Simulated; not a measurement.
# Ca2CuCl3, LDA with spin-orbit coupling: a self-consistent calculation at fixed positions

Program: an electronic-structure code (development build), plane waves with its own PAW datasets. The cell is a known structure type with other elements put in, then strained and with its atoms displaced. It was generated, and needn't be a real material.

## Input

Lengths are in Å, energies in eV and positions fractional. Keys for the starting density, mixing and convergence are left out.

```yaml
crystal:
  lattice:
    - [0.00385, 0.028008, 3.809503]
    - [-0.007863, -4.456234, -0.032476]
    - [7.178565, 2.226846, -1.881285]
  atoms:
    - { symbol: Ca, position: [0.60788, 0.120385, 0.309358] }
    - { symbol: Ca, position: [0.305651, 0.884351, 0.718342] }
    - { symbol: Cu, position: [0.027273, 0.529522, 0.000923], spin: 1, spin_axis: [0.92652, 0.28741, -0.24281] }
    - { symbol: Cl, position: [0.874355, 0.362052, 0.694008] }
    - { symbol: Cl, position: [0.131641, 0.6652, 0.301421] }
    - { symbol: Cl, position: [0.946572, 0.00413, 0.999251] }
kpoints:
  mp_grid: { grid: [5, 4, 3], shift: [0.5, 0.5, 0.0] }
magnetization:
  noncollinear: true
  spin_orbit: true
scf:
  occupations: { method: fermi_dirac }
hamiltonian:
  pseudopotentials: { kind: paw_fr }
  xc: lda
basis:
  ecutwfc: 420
```

## Result

- Free energy: -13240.1762 eV per cell, -2206.6960 eV per atom (its zero depends on the PAW datasets)
- Energy extrapolated to zero smearing: -13240.1199 eV per cell
- Valence electrons: 60
- k-points at the start of the run: 60
- Spin: spinor wavefunctions, with every site's spin moment under 0.01 μB

Electrons near each atom are the smooth valence density's integral over a sphere (radii in Å: Ca 1.40, Cu 1.40, Cl 1.28). The spheres may overlap, only waves up to 11 Å⁻¹ are summed, and the values aren't ionic charges.

| Atom | Electrons |
|---|---|
| Ca 1 | 8.51 |
| Ca 2 | 8.52 |
| Cu 3 | 19.10 |
| Cl 4 | 6.33 |
| Cl 5 | 6.33 |
| Cl 6 | 6.42 |

Long-wave Fourier components of the smooth valence density, as its integral over the cell times exp(-iG·r), in electrons:

| h k l | d, Å | Re | Im |
|---|---|---|---|
| 0 0 1 | 7.176 | 15.3 | 0.30 |
| 0 1 -1 | 4.260 | -10.8 | 3.83 |
| 0 1 0 | 4.251 | -6.47 | 3.27 |
| 1 0 0 | 3.683 | 18.4 | -3.42 |
| 1 0 -1 | 3.680 | 16.1 | -4.16 |
| 0 0 2 | 3.588 | 2.71 | 1.56 |
| 0 1 -2 | 3.266 | -15.3 | -0.30 |
| 0 1 1 | 3.255 | -13.8 | 3.31 |
| 1 0 1 | 2.983 | 21.5 | 0.56 |
| 1 0 -2 | 2.977 | 20.0 | 3.62 |
| 1 -1 0 | 2.917 | -28.0 | -2.46 |
| 1 1 -1 | 2.875 | -26.6 | 3.09 |
| 1 -1 1 | 2.706 | -5.12 | 2.01 |
| 1 -1 -1 | 2.698 | -7.55 | 1.18 |

This state isn't known to be the ground state.
